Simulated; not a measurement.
# TlIrS2, a composed functional: a self-consistent calculation at fixed positions

Program: an electronic-structure code (development build), plane waves with its own PAW datasets. The cell is a known structure type with other elements put in, then strained and with its atoms displaced. It was generated, and needn't be a real material.

## Input

Lengths are in Å, energies in eV and positions fractional. Keys for the starting density, mixing and convergence are left out.

```yaml
crystal:
  lattice:
    - [1.804835, 3.124648, 0.001973]
    - [-1.803221, 3.123716, 0.001691]
    - [1.9e-05, -2.078613, 7.112081]
  atoms:
    - { symbol: Tl, position: [0.997905, 0.999812, 0.008605], spin: 0.0 }
    - { symbol: Ir, position: [0.48435, 0.526829, 0.50224], spin: 1.0 }
    - { symbol: S, position: [0.242409, 0.249059, 0.683582], spin: 0.0 }
    - { symbol: S, position: [0.77939, 0.776304, 0.313573], spin: 0.0 }
kpoints:
  mp_grid: { grid: [4, 4, 2], shift: [0, 0, 0] }
magnetization:
  spin_polarized: true
scf:
  occupations: { method: cold, width: 0.1173 }
hamiltonian:
  pseudopotentials: { kind: paw }
  xc:
    exchange: pbe
    correlation: pbe
    exx: { coeff: 0.243, omega: 0.124 }
basis:
  ecutwfc: 420
```

## Result

The hybrid ran on the mesh above. Its free energy and density were then corrected to a 6×6×3 mesh, by adding the change that a PBE run showed between the two meshes.

- Free energy: -25190.8019 eV per cell, -6297.7005 eV per atom (its zero depends on the PAW datasets)
- Valence electrons: 42
- k-points at the start of the run: 20
- Spin: collinear, with every site's spin moment under 0.01 μB

Electrons near each atom are the smooth valence density's integral over a sphere (radii in Å: Tl 1.40, Ir 1.40, S 1.32). The spheres may overlap, only waves up to 11 Å⁻¹ are summed, and the values aren't ionic charges.

| Atom | Electrons |
|---|---|
| Tl 1 | 11.20 |
| Ir 2 | 15.99 |
| S 3 | 5.45 |
| S 4 | 5.44 |

Long-wave Fourier components of the smooth valence density, as its integral over the cell times exp(-iG·r), in electrons:

| h k l | d, Å | Re | Im |
|---|---|---|---|
| 0 0 1 | 7.113 | -8.15 | -0.43 |
| 0 0 2 | 3.557 | 14.8 | -1.27 |
| 1 0 0 | 3.093 | -2.40 | -0.95 |
| 0 1 0 | 3.091 | -2.47 | 1.69 |
| 1 1 -1 | 3.091 | -1.98 | 0.88 |
| 1 1 0 | 2.999 | 11.8 | 0.16 |
| 1 0 -1 | 2.999 | 11.8 | 1.98 |
| 0 1 -1 | 2.998 | 11.8 | -0.71 |
| 1 0 1 | 2.697 | 18.7 | 0.28 |
| 0 1 1 | 2.696 | 18.6 | -2.21 |
| 1 1 -2 | 2.695 | 18.4 | -0.19 |
| 1 1 1 | 2.522 | -0.51 | 0.18 |
| 1 0 -2 | 2.521 | -0.23 | -0.59 |
| 0 1 -2 | 2.520 | -0.14 | 1.52 |

This state isn't known to be the ground state.
